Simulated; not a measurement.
# Cd6Sc2, PBE: a self-consistent calculation at fixed positions

Program: an electronic-structure code (development build), plane waves with its own PAW datasets. The cell is a known structure type with other elements put in, at an estimated volume. It was generated, and needn't be a real material.

## Input

Lengths are in Å, energies in eV and positions fractional. Keys for the starting density, mixing and convergence are left out.

```yaml
crystal:
  lattice:
    - [3.533126, 5.281036, 0.0]
    - [3.533126, -5.281036, 0.0]
    - [0.0, 0.0, -4.770193]
  atoms:
    - { symbol: Cd, position: [0.8249, 0.1751, 0.75] }
    - { symbol: Cd, position: [0.1751, 0.8249, 0.25] }
    - { symbol: Cd, position: [0.3079, 0.1179, 0.75] }
    - { symbol: Cd, position: [0.6921, 0.8821, 0.25] }
    - { symbol: Cd, position: [0.1179, 0.3079, 0.25] }
    - { symbol: Cd, position: [0.8821, 0.6921, 0.75] }
    - { symbol: Sc, position: [0.3679, 0.6321, 0.75] }
    - { symbol: Sc, position: [0.6321, 0.3679, 0.25] }
kpoints:
  mp_grid: { grid: [3, 3, 4], shift: [0.0, 0.0, 0.0] }
magnetization:
  spin_polarized: false
scf:
  occupations: { method: gaussian, width: 0.0128 }
  lower_state_search: "off"
hamiltonian:
  pseudopotentials: { kind: paw }
  xc: pbe
basis:
  ecutwfc: 420
```

## Result

- Free energy: -53800.0403 eV per cell, -6725.0050 eV per atom (its zero depends on the PAW datasets)
- Energy extrapolated to zero smearing: -53800.0403 eV per cell
- Valence electrons: 142
- k-points at the start of the run: 12
- Spin: not polarised

Electrons near each atom are the smooth valence density's integral over a sphere (radii in Å: Cd 1.40, Sc 1.40). The spheres may overlap, only waves up to 11 Å⁻¹ are summed, and the values aren't ionic charges.

| Atom | Electrons |
|---|---|
| Cd 1 | 18.78 |
| Cd 2 | 18.78 |
| Cd 3 | 18.79 |
| Cd 4 | 18.79 |
| Cd 5 | 18.79 |
| Cd 6 | 18.79 |
| Sc 7 | 9.36 |
| Sc 8 | 9.36 |

Long-wave Fourier components of the smooth valence density, as the integral over the cell of the density times exp(-iG·r), in electrons:

| h k l | d, Å | Re | Im |
|---|---|---|---|
| 0 1 0 | 5.873 | 17.3 | 0.00 |
| 1 0 0 | 5.873 | 17.3 | 0.00 |
| 1 -1 0 | 5.281 | 3.56 | 0.00 |
| 0 1 1 | 3.703 | 8.40 | 0.00 |
| 0 1 -1 | 3.703 | -8.40 | 0.00 |
| 1 0 1 | 3.703 | -8.40 | 0.00 |
| 1 0 -1 | 3.703 | 8.40 | 0.00 |
| 1 -1 1 | 3.540 | 17.2 | 0.00 |
| 1 -1 -1 | 3.540 | -17.2 | 0.00 |
| 1 1 0 | 3.533 | -9.14 | 0.00 |
| 1 -2 0 | 3.151 | -20.0 | 0.00 |
| 2 -1 0 | 3.151 | -20.0 | 0.00 |
| 0 2 0 | 2.937 | -34.2 | 0.00 |
| 2 0 0 | 2.937 | -34.2 | 0.00 |

This state isn't known to be the ground state.
